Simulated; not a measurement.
# La3In, PBE: a self-consistent calculation at fixed positions

Program: an electronic-structure code (development build), plane waves with its own PAW datasets. The cell matches entry 1538091 of the Crystallography Open Database, at 0.962 times its volume per atom.

## Input

Lengths are in Å, energies in eV and positions fractional. Keys for the starting density, mixing and convergence are left out.

```yaml
crystal:
  lattice:
    - [5.043626, 0.0, 0.0]
    - [0.0, 5.043626, 0.0]
    - [0.0, 0.0, 5.043626]
  atoms:
    - { symbol: La, position: [0.0, 0.5, 0.5] }
    - { symbol: La, position: [0.5, 0.0, 0.5] }
    - { symbol: La, position: [0.5, 0.5, 0.0] }
    - { symbol: In, position: [0.0, 0.0, 0.0] }
kpoints:
  mp_grid: { grid: [4, 4, 4], shift: [0.5, 0.5, 0.5] }
magnetization:
  spin_polarized: false
scf:
  occupations: { method: fermi_dirac }
  lower_state_search: "off"
hamiltonian:
  pseudopotentials: { kind: paw }
  xc: pbe
basis:
  ecutwfc: 420
```

## Result

- Free energy: -24349.4573 eV per cell, -6087.3643 eV per atom (its zero depends on the PAW datasets)
- Energy extrapolated to zero smearing: -24349.3683 eV per cell
- Valence electrons: 46
- k-points at the start of the run: 4
- Spin: not polarised

Electrons near each atom are the smooth valence density's integral over a sphere (radii in Å: La 1.40, In 1.40). The spheres may overlap, only waves up to 11 Å⁻¹ are summed, and the values aren't ionic charges.

| Atom | Electrons |
|---|---|
| La 1 | 8.30 |
| La 2 | 8.30 |
| La 3 | 8.30 |
| In 4 | 11.49 |

Long-wave Fourier components of the smooth valence density, as its integral over the cell times exp(-iG·r), in electrons:

| h k l | d, Å | Re | Im |
|---|---|---|---|
| 0 0 1 | 5.044 | 3.13 | 0.00 |
| 0 1 0 | 5.044 | 3.13 | 0.00 |
| 1 0 0 | 5.044 | 3.13 | 0.00 |
| 0 1 1 | 3.566 | 3.60 | 0.00 |
| 0 1 -1 | 3.566 | 3.60 | 0.00 |
| 1 0 1 | 3.566 | 3.60 | 0.00 |
| 1 0 -1 | 3.566 | 3.60 | 0.00 |
| 1 1 0 | 3.566 | 3.60 | 0.00 |
| 1 -1 0 | 3.566 | 3.60 | 0.00 |
| 1 1 1 | 2.912 | 18.6 | 0.00 |
| 1 1 -1 | 2.912 | 18.6 | 0.00 |
| 1 -1 1 | 2.912 | 18.6 | 0.00 |
| 1 -1 -1 | 2.912 | 18.6 | 0.00 |
| 0 0 2 | 2.522 | 14.7 | 0.00 |

This state isn't known to be the ground state.
